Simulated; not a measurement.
# Tb2Co2S4, PBE +U: a self-consistent calculation at fixed positions

Program: an electronic-structure code (development build), plane waves with its own PAW datasets. The cell is a known structure type with other elements put in, at an estimated volume. It was generated, and needn't be a real material.

## Input

Lengths are in Å, energies in eV and positions fractional. Keys for the starting density, mixing and convergence are left out.

```yaml
crystal:
  lattice:
    - [3.66938441, 0.0, 0.0]
    - [-1.83469221, 3.17778705, 0.0]
    - [-3.66938441, 2.1185247, 13.32126438]
  atoms:
    - { symbol: Tb, position: [0.5, 0.5, 0.25], spin: 6.0 }
    - { symbol: Tb, position: [0.5, 0.5, 0.75], spin: 6.0 }
    - { symbol: Co, position: [0.0, 0.0, 0.0], spin: 3.0 }
    - { symbol: Co, position: [0.0, 0.0, 0.5], spin: 3.0 }
    - { symbol: S, position: [0.2667, 0.7333, 0.40005], spin: 0.0 }
    - { symbol: S, position: [0.2667, 0.7333, 0.90005], spin: 0.0 }
    - { symbol: S, position: [0.7333, 0.2667, 0.09995], spin: 0.0 }
    - { symbol: S, position: [0.7333, 0.2667, 0.59995], spin: 0.0 }
kpoints:
  mp_grid: { grid: [6, 6, 2], shift: [0.0, 0.0, 0.5] }
magnetization:
  spin_polarized: true
scf:
  occupations: { method: fermi_dirac }
hamiltonian:
  pseudopotentials: { kind: paw }
  xc: pbe
  hubbard:
    projectors: all-electron-ortho-atomic
    sites:
      - { species: Co, l: d, u_eff: 2.9 }
      - { species: Tb, l: f, u_eff: 5.17 }
basis:
  ecutwfc: 420
```

## Result

- Free energy: -33752.5931 eV per cell, -4219.0741 eV per atom (its zero depends on the PAW datasets)
- Energy extrapolated to zero smearing: -33752.5525 eV per cell
- Valence electrons: 96
- k-points at the start of the run: 36 (the crystal's symmetry wasn't imposed)
- Spin: collinear
- Total spin moment of the cell: about 16.1 μB

Electrons near each atom are the smooth valence density's integral over a sphere (radii in Å: Tb 1.40, Co 1.39, S 1.32). The spheres may overlap, only waves up to 11 Å⁻¹ are summed, and the values aren't ionic charges. The spin moments are the program's own, from other spheres that don't overlap.

| Atom | Electrons | Spin moment, μB |
|---|---|---|
| Tb 1 | 16.62 | 6.08 |
| Tb 2 | 16.62 | 6.08 |
| Co 3 | 16.33 | 1.83 |
| Co 4 | 16.33 | 1.83 |
| S 5 | 5.39 | -0.02 |
| S 6 | 5.39 | -0.02 |
| S 7 | 5.39 | -0.02 |
| S 8 | 5.39 | -0.02 |

Long-wave Fourier components of the smooth valence density, as its integral over the cell times exp(-iG·r), in electrons:

| h k l | d, Å | Re | Im |
|---|---|---|---|
| 0 0 2 | 6.661 | 4.78 | 0.00 |
| 0 0 4 | 3.330 | 40.8 | 0.00 |
| 0 1 0 | 3.138 | 0.89 | 0.00 |
| 1 -1 -2 | 3.138 | 0.89 | 0.00 |
| 1 0 0 | 3.138 | 0.89 | 0.00 |
| 0 1 2 | 3.028 | 37.8 | 0.00 |
| 1 -1 0 | 3.028 | 37.8 | 0.00 |
| 1 0 -2 | 3.028 | 37.8 | 0.00 |
| 0 1 -2 | 2.681 | 52.4 | 0.00 |
| 1 -1 -4 | 2.681 | 52.4 | 0.00 |
| 1 0 2 | 2.681 | 52.4 | 0.00 |
| 0 1 4 | 2.487 | -0.15 | 0.00 |
| 1 -1 2 | 2.487 | -0.15 | 0.00 |
| 1 0 -4 | 2.487 | -0.15 | 0.00 |

This state isn't known to be the ground state. An open f shell has many self-consistent states, and a run often ends in a higher one.
